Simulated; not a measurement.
# O8Ni2Mn4, a composed functional: a self-consistent calculation at fixed positions

Program: an electronic-structure code (development build), plane waves with its own PAW datasets. The cell is strained, with displaced atoms. It was generated, and needn't be a real material.

## Input

Lengths are in Å, energies in eV and positions fractional. Keys for the starting density, mixing and convergence are left out.

```yaml
crystal:
  lattice:
    - [-0.02317, 4.210106, 4.246151]
    - [4.271282, -0.033572, 4.256553]
    - [4.244283, 4.193511, -0.006574]
  atoms:
    - { symbol: O, position: [0.388335, 0.414063, 0.372206] }
    - { symbol: O, position: [0.422132, 0.872895, 0.865839] }
    - { symbol: O, position: [0.390174, 0.398357, 0.848044] }
    - { symbol: O, position: [0.888323, 0.395799, 0.848942] }
    - { symbol: O, position: [0.846954, 0.382902, 0.403347] }
    - { symbol: O, position: [0.837409, 0.849567, 0.88962] }
    - { symbol: O, position: [0.388024, 0.874201, 0.370026] }
    - { symbol: O, position: [0.869243, 0.868347, 0.400531] }
    - { symbol: Ni, position: [0.974785, 0.026207, 0.980129] }
    - { symbol: Ni, position: [0.239146, 0.25886, 0.234332] }
    - { symbol: Mn, position: [0.639613, 0.604048, 0.598857] }
    - { symbol: Mn, position: [0.144959, 0.586469, 0.628082] }
    - { symbol: Mn, position: [0.611325, 0.634923, 0.116453] }
    - { symbol: Mn, position: [0.608361, 0.117235, 0.629099] }
kpoints:
  mp_grid: { grid: [4, 4, 4], shift: [0.0, 0.0, 0.0] }
magnetization:
  spin_polarized: false
scf:
  occupations: { method: fermi_dirac }
  lower_state_search: "off"
hamiltonian:
  pseudopotentials: { kind: paw }
  xc:
    exchange: { pbe: { weight: 1.0, kappa: 0.73, mu: 0.1142 } }
    correlation: lyp
total_charge: 2
basis:
  ecutwfc: 420
```

## Result

- Free energy: -31527.2706 eV per cell, -2251.9479 eV per atom (its zero depends on the PAW datasets)
- Energy extrapolated to zero smearing: -31526.8885 eV per cell
- Valence electrons: 142
- k-points at the start of the run: 36
- Spin: not polarised

Electrons near each atom are the smooth valence density's integral over a sphere (radii in Å: O 0.95, Ni 1.38, Mn 1.40). The spheres may overlap, only waves up to 11 Å⁻¹ are summed, and the values aren't ionic charges.

| Atom | Electrons |
|---|---|
| O 1 | 5.62 |
| O 2 | 5.58 |
| O 3 | 5.59 |
| O 4 | 5.59 |
| O 5 | 5.61 |
| O 6 | 5.56 |
| O 7 | 5.50 |
| O 8 | 5.49 |
| Ni 9 | 17.52 |
| Ni 10 | 17.66 |
| Mn 11 | 15.01 |
| Mn 12 | 14.89 |
| Mn 13 | 15.13 |
| Mn 14 | 14.80 |

Long-wave Fourier components of the smooth valence density, as its integral over the cell times exp(-iG·r), in electrons:

| h k l | d, Å | Re | Im |
|---|---|---|---|
| 0 1 0 | 4.932 | -7.90 | -0.03 |
| 1 0 0 | 4.916 | -6.55 | 6.03 |
| 0 0 1 | 4.890 | -3.31 | 5.56 |
| 1 1 1 | 4.880 | -6.17 | -4.09 |
| 0 1 1 | 4.269 | 7.52 | -0.73 |
| 1 1 0 | 4.255 | -4.26 | -0.92 |
| 1 0 1 | 4.218 | -0.56 | 1.69 |
| 1 -1 0 | 3.018 | 26.7 | 10.1 |
| 1 2 1 | 3.015 | 28.0 | -2.71 |
| 1 0 -1 | 3.012 | 26.9 | -0.77 |
| 0 1 -1 | 3.002 | 26.1 | -0.94 |
| 2 1 1 | 2.990 | 27.2 | 8.20 |
| 1 1 2 | 2.983 | 27.0 | 2.50 |
| 0 2 1 | 2.581 | 14.8 | 26.3 |

This state isn't known to be the ground state.
